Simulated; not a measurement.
# Mg2Mn4F8, PBE: a self-consistent calculation at fixed positions

Program: an electronic-structure code (development build), plane waves with its own PAW datasets. The cell is a known structure type with other elements put in, then strained and with its atoms displaced. It was generated, and needn't be a real material.

## Input

Lengths are in Å, energies in eV and positions fractional. Keys for the starting density, mixing and convergence are left out.

```yaml
crystal:
  lattice:
    - [-0.054698, 6.125957, -0.072286]
    - [6.209148, -0.054698, 0.00358]
    - [3.074323, 3.09422, -5.046775]
  atoms:
    - { symbol: Mg, position: [0.975801, 0.989119, 0.024032] }
    - { symbol: Mg, position: [0.765456, 0.288858, 0.478949] }
    - { symbol: Mn, position: [0.9104, 0.579665, 0.739167] }
    - { symbol: Mn, position: [0.332892, 0.63754, 0.250983] }
    - { symbol: Mn, position: [0.374051, 0.611975, 0.734596] }
    - { symbol: Mn, position: [0.402387, 0.148487, 0.214712] }
    - { symbol: F, position: [0.597782, 0.377121, 0.225372] }
    - { symbol: F, position: [0.103001, 0.337575, 0.78865] }
    - { symbol: F, position: [0.084624, 0.427716, 0.248812] }
    - { symbol: F, position: [0.125474, 0.891715, 0.742565] }
    - { symbol: F, position: [0.123228, 0.865922, 0.290219] }
    - { symbol: F, position: [0.606669, 0.410866, 0.753854] }
    - { symbol: F, position: [0.58739, 0.826189, 0.308819] }
    - { symbol: F, position: [0.638765, 0.893006, 0.754816] }
kpoints:
  mp_grid: { grid: [4, 4, 4], shift: [0.0, 0.5, 0.0] }
magnetization:
  spin_polarized: false
scf:
  occupations: { method: fermi_dirac }
  lower_state_search: "off"
hamiltonian:
  pseudopotentials: { kind: paw }
  xc: pbe
basis:
  ecutwfc: 420
```

## Result

- Free energy: -25902.2464 eV per cell, -1850.1605 eV per atom (its zero depends on the PAW datasets)
- Energy extrapolated to zero smearing: -25901.7737 eV per cell
- Valence electrons: 136
- k-points at the start of the run: 32
- Spin: not polarised

Electrons near each atom are the smooth valence density's integral over a sphere (radii in Å: Mg 1.40, Mn 1.40, F 0.96). The spheres may overlap, only waves up to 11 Å⁻¹ are summed, and the values aren't ionic charges.

| Atom | Electrons |
|---|---|
| Mg 1 | 9.36 |
| Mg 2 | 9.80 |
| Mn 3 | 14.33 |
| Mn 4 | 14.38 |
| Mn 5 | 14.32 |
| Mn 6 | 14.34 |
| F 7 | 6.72 |
| F 8 | 6.76 |
| F 9 | 6.79 |
| F 10 | 6.67 |
| F 11 | 6.72 |
| F 12 | 6.74 |
| F 13 | 6.70 |
| F 14 | 6.65 |

Long-wave Fourier components of the smooth valence density, as its integral over the cell times exp(-iG·r), in electrons:

| h k l | d, Å | Re | Im |
|---|---|---|---|
| 1 0 1 | 5.281 | -10.4 | 9.87 |
| 0 1 0 | 5.280 | -17.6 | 8.84 |
| 0 1 1 | 5.276 | -2.58 | -16.9 |
| 1 0 0 | 5.172 | -6.11 | -11.6 |
| 0 0 1 | 5.011 | -0.66 | -1.51 |
| 1 -1 0 | 4.399 | -8.62 | -0.12 |
| 1 1 1 | 4.322 | 3.64 | 2.75 |
| 1 -1 1 | 3.335 | 11.9 | 3.13 |
| 1 1 2 | 3.299 | 15.8 | -5.27 |
| 1 -1 -1 | 3.278 | 17.6 | -5.24 |
| 1 1 0 | 3.247 | 15.3 | 1.56 |
| 0 2 1 | 3.104 | 11.0 | 10.6 |
| 2 0 1 | 3.062 | 14.8 | 3.15 |
| 1 0 2 | 2.962 | 15.1 | 27.2 |

This state isn't known to be the ground state.
